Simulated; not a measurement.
# Fe4O8, a composed functional: a self-consistent calculation at fixed positions

Program: an electronic-structure code (development build), plane waves with its own PAW datasets. The cell is a known structure type with other elements put in, at an estimated volume. It was generated, and needn't be a real material.

## Input

Lengths are in Å, energies in eV and positions fractional. Keys for the starting density, mixing and convergence are left out.

```yaml
crystal:
  lattice:
    - [4.435758, 0.0, 0.0]
    - [0.0, 4.435758, 0.0]
    - [0.0, 0.0, 6.133532]
  atoms:
    - { symbol: Fe, position: [0.0, 0.0, 0.0], spin: 4.0 }
    - { symbol: Fe, position: [0.0, 0.0, 0.5], spin: -4.0 }
    - { symbol: Fe, position: [0.5, 0.5, 0.25], spin: 4.0 }
    - { symbol: Fe, position: [0.5, 0.5, 0.75], spin: -4.0 }
    - { symbol: O, position: [0.3056, 0.3056, 0.0] }
    - { symbol: O, position: [0.3056, 0.3056, 0.5] }
    - { symbol: O, position: [0.1944, 0.8056, 0.25] }
    - { symbol: O, position: [0.1944, 0.8056, 0.75] }
    - { symbol: O, position: [0.6944, 0.6944, 0.0] }
    - { symbol: O, position: [0.6944, 0.6944, 0.5] }
    - { symbol: O, position: [0.8056, 0.1944, 0.25] }
    - { symbol: O, position: [0.8056, 0.1944, 0.75] }
kpoints:
  mp_grid: { grid: [4, 4, 3], shift: [0.0, 0.0, 0.0] }
magnetization:
  spin_polarized: true
scf:
  occupations: { method: cold, width: 0.0105 }
hamiltonian:
  pseudopotentials: { kind: paw }
  xc: { exchange: r2scan, correlation: pbe }
basis:
  ecutwfc: 500
```

## Result

- Free energy: -22485.7876 eV per cell, -1873.8156 eV per atom (its zero depends on the PAW datasets)
- Energy extrapolated to zero smearing: -22485.7876 eV per cell
- Valence electrons: 112
- k-points at the start of the run: 12
- Spin: collinear
- Total spin moment of the cell: about 0.0 μB

Electrons near each atom are the smooth valence density's integral over a sphere (radii in Å: Fe 1.40, O 0.95). The spheres may overlap, only waves up to 11 Å⁻¹ are summed, and the values aren't ionic charges. The spin moments are the program's own, from other spheres that don't overlap.

| Atom | Electrons | Spin moment, μB |
|---|---|---|
| Fe 1 | 16.25 | 3.24 |
| Fe 2 | 16.25 | -3.24 |
| Fe 3 | 16.25 | 3.24 |
| Fe 4 | 16.25 | -3.24 |
| O 5 | 5.69 | -0.02 |
| O 6 | 5.69 | 0.02 |
| O 7 | 5.69 | -0.02 |
| O 8 | 5.69 | 0.02 |
| O 9 | 5.69 | -0.02 |
| O 10 | 5.69 | 0.02 |
| O 11 | 5.69 | -0.02 |
| O 12 | 5.69 | 0.02 |

Long-wave Fourier components of the smooth valence density, as its integral over the cell times exp(-iG·r), in electrons:

| h k l | d, Å | Re | Im |
|---|---|---|---|
| 1 1 0 | 3.137 | 49.5 | 0.00 |
| 1 -1 0 | 3.137 | 49.5 | 0.00 |
| 0 1 2 | 2.523 | 29.3 | 0.00 |
| 0 1 -2 | 2.523 | 29.3 | 0.00 |
| 1 0 2 | 2.523 | 29.3 | 0.00 |
| 1 0 -2 | 2.523 | 29.3 | 0.00 |
| 0 2 0 | 2.218 | 15.6 | 0.00 |
| 2 0 0 | 2.218 | 15.6 | 0.00 |
| 1 1 2 | 2.193 | -24.0 | 0.04 |
| 1 1 -2 | 2.193 | -24.0 | -0.04 |
| 1 -1 2 | 2.193 | 24.0 | 0.04 |
| 1 -1 -2 | 2.193 | 24.0 | -0.04 |
| 1 2 0 | 1.984 | 14.4 | 0.00 |
| 1 -2 0 | 1.984 | -14.4 | 0.00 |

This state isn't known to be the ground state.
